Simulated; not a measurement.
# CsP2SbZn4, r2SCAN: a self-consistent calculation at fixed positions

Program: an electronic-structure code (development build), plane waves with its own PAW datasets. The cell is a crystal's, with a point defect. It was generated, and needn't be a real material.

## Input

Lengths are in Å, energies in eV and positions fractional. Keys for the starting density, mixing and convergence are left out.

```yaml
crystal:
  lattice:
    - [4.165717, -0.013293, 0.12888]
    - [-0.013293, 4.084715, -0.07072]
    - [0.325966, -0.178866, 10.79238]
  atoms:
    - { symbol: Cs, position: [0.014457, 0.967931, 0.503804] }
    - { symbol: P, position: [0.464777, 0.495323, 0.272522] }
    - { symbol: Sb, position: [0.528497, 0.471792, 0.718068] }
    - { symbol: P, position: [0.01523, 0.007327, 0.004112] }
    - { symbol: Zn, position: [0.974883, 0.497349, 0.148171] }
    - { symbol: Zn, position: [0.445625, 0.017473, 0.158349] }
    - { symbol: Zn, position: [0.016472, 0.519302, 0.850694] }
    - { symbol: Zn, position: [0.519718, 0.991855, 0.843684] }
kpoints:
  mp_grid: { grid: [4, 5, 2], shift: [0.0, 0.5, 0.0] }
magnetization:
  spin_polarized: false
scf:
  occupations: { method: fermi_dirac }
  lower_state_search: "off"
hamiltonian:
  pseudopotentials: { kind: paw }
  xc: r2scan
total_charge: -1
basis:
  ecutwfc: 500
```

## Result

- Free energy: -26998.8171 eV per cell, -3374.8521 eV per atom (its zero depends on the PAW datasets)
- Energy extrapolated to zero smearing: -26998.7705 eV per cell
- Valence electrons: 83
- k-points at the start of the run: 22
- Spin: not polarised

Electrons near each atom are the smooth valence density's integral over a sphere (radii in Å: Cs 1.40, P 1.39, Sb 1.40, Zn 1.40). The spheres may overlap, only waves up to 11 Å⁻¹ are summed, and the values aren't ionic charges.

| Atom | Electrons |
|---|---|
| Cs 1 | 6.73 |
| P 2 | 4.64 |
| Sb 3 | 13.56 |
| P 4 | 4.65 |
| Zn 5 | 11.33 |
| Zn 6 | 11.40 |
| Zn 7 | 11.44 |
| Zn 8 | 11.50 |

Long-wave Fourier components of the smooth valence density, as its integral over the cell times exp(-iG·r), in electrons:

| h k l | d, Å | Re | Im |
|---|---|---|---|
| 0 0 1 | 10.773 | 19.6 | 9.44 |
| 0 0 2 | 5.386 | -19.9 | -4.25 |
| 1 0 0 | 4.160 | -5.77 | -0.94 |
| 0 1 0 | 4.083 | -6.33 | -0.78 |
| 1 0 1 | 3.963 | -2.28 | -8.83 |
| 0 1 -1 | 3.861 | 0.74 | 7.18 |
| 1 0 -1 | 3.804 | 6.05 | 6.86 |
| 0 1 1 | 3.776 | -0.41 | -7.78 |
| 0 0 3 | 3.591 | -30.0 | -5.91 |
| 1 0 2 | 3.394 | 17.9 | 1.37 |
| 0 1 -2 | 3.308 | 17.9 | -0.86 |
| 0 1 2 | 3.202 | 11.1 | 5.11 |
| 1 0 -2 | 3.199 | 18.1 | -3.27 |
| 1 -1 0 | 2.921 | -17.9 | -7.13 |

This state isn't known to be the ground state.
